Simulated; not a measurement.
# CuCrS2, B3LYP: a self-consistent calculation at fixed positions

Program: an electronic-structure code (development build), plane waves with its own PAW datasets. The cell is strained, with displaced atoms. It was generated, and needn't be a real material.

## Input

Lengths are in Å, energies in eV and positions fractional. Keys for the starting density, mixing and convergence are left out.

```yaml
crystal:
  lattice:
    - [1.754397, 3.032643, 0.001621]
    - [-1.743365, 3.026274, -0.00399]
    - [0.00635, -2.022083, 6.266883]
  atoms:
    - { symbol: Cu, position: [0.173443, 0.095586, 0.435095], spin: 1.0 }
    - { symbol: Cr, position: [0.962488, 0.015578, 0.00458], spin: 3.0 }
    - { symbol: S, position: [0.305137, 0.371383, 0.820715] }
    - { symbol: S, position: [0.737961, 0.788302, 0.176261] }
kpoints:
  mp_grid: { grid: [4, 4, 2], shift: [0, 0, 0] }
magnetization:
  spin_polarized: true
scf:
  occupations: { method: gaussian, width: 0.0127 }
hamiltonian:
  pseudopotentials: { kind: paw }
  xc: b3lyp
basis:
  ecutwfc: 420
```

## Result

The hybrid ran on the mesh above. Its free energy and density were then corrected to a 6×6×3 mesh, by adding the change that a BLYP run showed between the two meshes.

- Free energy: -11829.9345 eV per cell, -2957.4836 eV per atom (its zero depends on the PAW datasets)
- Valence electrons: 45
- k-points at the start of the run: 20
- Spin: collinear
- Total spin moment of the cell: about 3.1 μB

Electrons near each atom are the smooth valence density's integral over a sphere (radii in Å: Cu 1.40, Cr 1.40, S 1.32). The spheres may overlap, only waves up to 11 Å⁻¹ are summed, and the values aren't ionic charges. The spin moments are the program's own, from other spheres that don't overlap.

| Atom | Electrons | Spin moment, μB |
|---|---|---|
| Cu 1 | 18.31 | 0.03 |
| Cr 2 | 14.15 | 2.35 |
| S 3 | 5.66 | 0.00 |
| S 4 | 5.78 | 0.00 |

Long-wave Fourier components of the smooth valence density, as the integral over the cell of the density times exp(-iG·r), in electrons:

| h k l | d, Å | Re | Im |
|---|---|---|---|
| 0 0 1 | 6.266 | 0.65 | -7.29 |
| 0 0 2 | 3.133 | 16.3 | 10.2 |
| 1 0 0 | 2.996 | 14.8 | -10.6 |
| 1 1 -1 | 2.991 | 16.6 | 14.1 |
| 0 1 0 | 2.985 | 20.2 | -8.51 |
| 1 0 -1 | 2.885 | 2.96 | 17.5 |
| 1 1 0 | 2.883 | 3.79 | -10.3 |
| 0 1 -1 | 2.882 | -2.81 | 14.0 |
| 1 0 1 | 2.552 | 0.68 | 9.84 |
| 1 1 -2 | 2.547 | 0.05 | -8.43 |
| 0 1 1 | 2.540 | -2.45 | 0.15 |
| 0 1 -2 | 2.360 | 8.16 | -12.1 |
| 1 0 -2 | 2.358 | 1.21 | -9.55 |
| 1 1 1 | 2.358 | 2.06 | 14.8 |

This state isn't known to be the ground state. The atoms' spin moments are those before the correction to the finer mesh. A hybrid can settle in a wrong state on a partly filled d or f shell, so these values are doubtful.
